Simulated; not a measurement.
# Na2S4Sb2Pt3SiPr, PBE: a self-consistent calculation at fixed positions

Program: an electronic-structure code (development build), plane waves with its own PAW datasets. The cell is a stack of two films. It was generated, and needn't be a real material.

## Input

Lengths are in Å, energies in eV and positions fractional. Keys for the starting density, mixing and convergence are left out.

```yaml
crystal:
  lattice:
    - [7.03354, -0.014583, 0.007051]
    - [-2.498833, 5.538591, -0.02603]
    - [0.008537, -0.03668, 8.583146]
  atoms:
    - { symbol: Na, position: [0.497841, 0.003207, 0.230041] }
    - { symbol: Na, position: [0.895919, 0.674848, 0.384904] }
    - { symbol: S, position: [0.490274, 0.499494, 0.275665] }
    - { symbol: S, position: [0.939725, 0.185177, 0.366848] }
    - { symbol: Sb, position: [0.12334, 0.304879, 0.097723] }
    - { symbol: Sb, position: [0.31334, 0.375283, 0.554204] }
    - { symbol: S, position: [0.116717, 0.70948, 0.058488] }
    - { symbol: S, position: [0.276513, 0.932489, 0.578643] }
    - { symbol: Pt, position: [0.954507, 0.079775, 0.87168] }
    - { symbol: Pt, position: [0.94606, 0.57831, 0.885219] }
    - { symbol: Si, position: [0.706627, 0.212106, 0.786775] }
    - { symbol: Pr, position: [0.448887, 0.565461, 0.882482] }
    - { symbol: Pt, position: [0.370375, 0.044249, 0.904839] }
kpoints:
  mp_grid: { grid: [3, 3, 2], shift: [0.0, 0.0, 0.0] }
magnetization:
  spin_polarized: false
scf:
  occupations: { method: fermi_dirac }
  lower_state_search: "off"
hamiltonian:
  pseudopotentials: { kind: paw }
  xc: pbe
basis:
  ecutwfc: 420
```

## Result

- Free energy: -64690.5829 eV per cell, -4976.1987 eV per atom (its zero depends on the PAW datasets)
- Energy extrapolated to zero smearing: -64690.2731 eV per cell
- Valence electrons: 143
- k-points at the start of the run: 10
- Spin: not polarised

Electrons near each atom are the smooth valence density's integral over a sphere (radii in Å: Na 1.40, S 1.32, Sb 1.40, Pt 1.40, Si 1.40, Pr 1.40). The spheres may overlap, only waves up to 11 Å⁻¹ are summed, and the values aren't ionic charges.

| Atom | Electrons |
|---|---|
| Na 1 | 8.21 |
| Na 2 | 8.20 |
| S 3 | 5.22 |
| S 4 | 5.15 |
| Sb 5 | 13.29 |
| Sb 6 | 12.89 |
| S 7 | 6.43 |
| S 8 | 5.11 |
| Pt 9 | 17.06 |
| Pt 10 | 17.58 |
| Si 11 | 3.57 |
| Pr 12 | 10.43 |
| Pt 13 | 17.00 |

Long-wave Fourier components of the smooth valence density, as its integral over the cell times exp(-iG·r), in electrons:

| h k l | d, Å | Re | Im |
|---|---|---|---|
| 0 0 1 | 8.583 | 36.1 | 17.6 |
| 1 0 0 | 6.405 | 13.8 | -25.1 |
| 0 1 0 | 5.533 | -1.85 | -14.7 |
| 1 -1 0 | 5.446 | 6.28 | -1.46 |
| 1 0 -1 | 5.138 | 9.45 | -8.17 |
| 1 0 1 | 5.129 | 16.1 | 0.41 |
| 0 1 -1 | 4.669 | 6.90 | -5.68 |
| 0 1 1 | 4.633 | 9.23 | 0.61 |
| 1 -1 1 | 4.613 | -4.89 | 3.48 |
| 1 -1 -1 | 4.584 | -18.2 | -1.68 |
| 0 0 2 | 4.291 | 12.2 | 37.2 |
| 1 0 -2 | 3.568 | 28.9 | -29.5 |
| 1 0 2 | 3.562 | -10.9 | -4.00 |
| 1 1 0 | 3.528 | -20.8 | -1.25 |

This state isn't known to be the ground state.
